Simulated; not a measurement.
# Ru3Cr, a composed functional: a self-consistent calculation at fixed positions

Program: an electronic-structure code (development build), plane waves with its own PAW datasets. The cell is a known structure type with other elements put in, at an estimated volume. It was generated, and needn't be a real material.

## Input

Lengths are in Å, energies in eV and positions fractional. Keys for the starting density, mixing and convergence are left out.

```yaml
crystal:
  lattice:
    - [3.811174, 0.0, 0.0]
    - [0.0, 3.811174, 0.0]
    - [0.0, 0.0, 3.811174]
  atoms:
    - { symbol: Ru, position: [0.0, 0.5, 0.5] }
    - { symbol: Ru, position: [0.5, 0.0, 0.5] }
    - { symbol: Ru, position: [0.5, 0.5, 0.0] }
    - { symbol: Cr, position: [0.0, 0.0, 0.0] }
kpoints:
  mp_grid: { grid: [3, 3, 3], shift: [0, 0, 0] }
magnetization:
  spin_polarized: false
scf:
  occupations: { method: fermi_dirac }
hamiltonian:
  pseudopotentials: { kind: paw }
  xc:
    exchange: pbe
    correlation: pbe
    exx: { coeff: 0.316, omega: 0.325 }
basis:
  ecutwfc: 420
```

## Result

The hybrid ran on the mesh above. Its free energy and density were then corrected to a 5×5×5 mesh, by adding the change that a PBE run showed between the two meshes.

- Free energy: -21016.7896 eV per cell, -5254.1974 eV per atom (its zero depends on the PAW datasets)
- Valence electrons: 62
- k-points at the start of the run: 4
- Spin: not polarised

Electrons near each atom are the smooth valence density's integral over a sphere (radii in Å: Ru 1.40, Cr 1.40). The spheres may overlap, only waves up to 11 Å⁻¹ are summed, and the values aren't ionic charges.

| Atom | Electrons |
|---|---|
| Ru 1 | 15.32 |
| Ru 2 | 15.32 |
| Ru 3 | 15.32 |
| Cr 4 | 13.53 |

Long-wave Fourier components of the smooth valence density, as its integral over the cell times exp(-iG·r), in electrons:

| h k l | d, Å | Re | Im |
|---|---|---|---|
| 0 0 1 | 3.811 | -0.84 | 0.00 |
| 0 1 0 | 3.811 | -0.84 | 0.00 |
| 1 0 0 | 3.811 | -0.84 | 0.00 |
| 0 1 1 | 2.695 | -0.05 | 0.00 |
| 0 1 -1 | 2.695 | -0.05 | 0.00 |
| 1 0 1 | 2.695 | -0.05 | 0.00 |
| 1 0 -1 | 2.695 | -0.05 | 0.00 |
| 1 1 0 | 2.695 | -0.05 | 0.00 |
| 1 -1 0 | 2.695 | -0.05 | 0.00 |
| 1 1 1 | 2.200 | 27.0 | 0.00 |
| 1 1 -1 | 2.200 | 27.0 | 0.00 |
| 1 -1 1 | 2.200 | 27.0 | 0.00 |
| 1 -1 -1 | 2.200 | 27.0 | 0.00 |
| 0 0 2 | 1.906 | 21.8 | 0.00 |

This state isn't known to be the ground state.
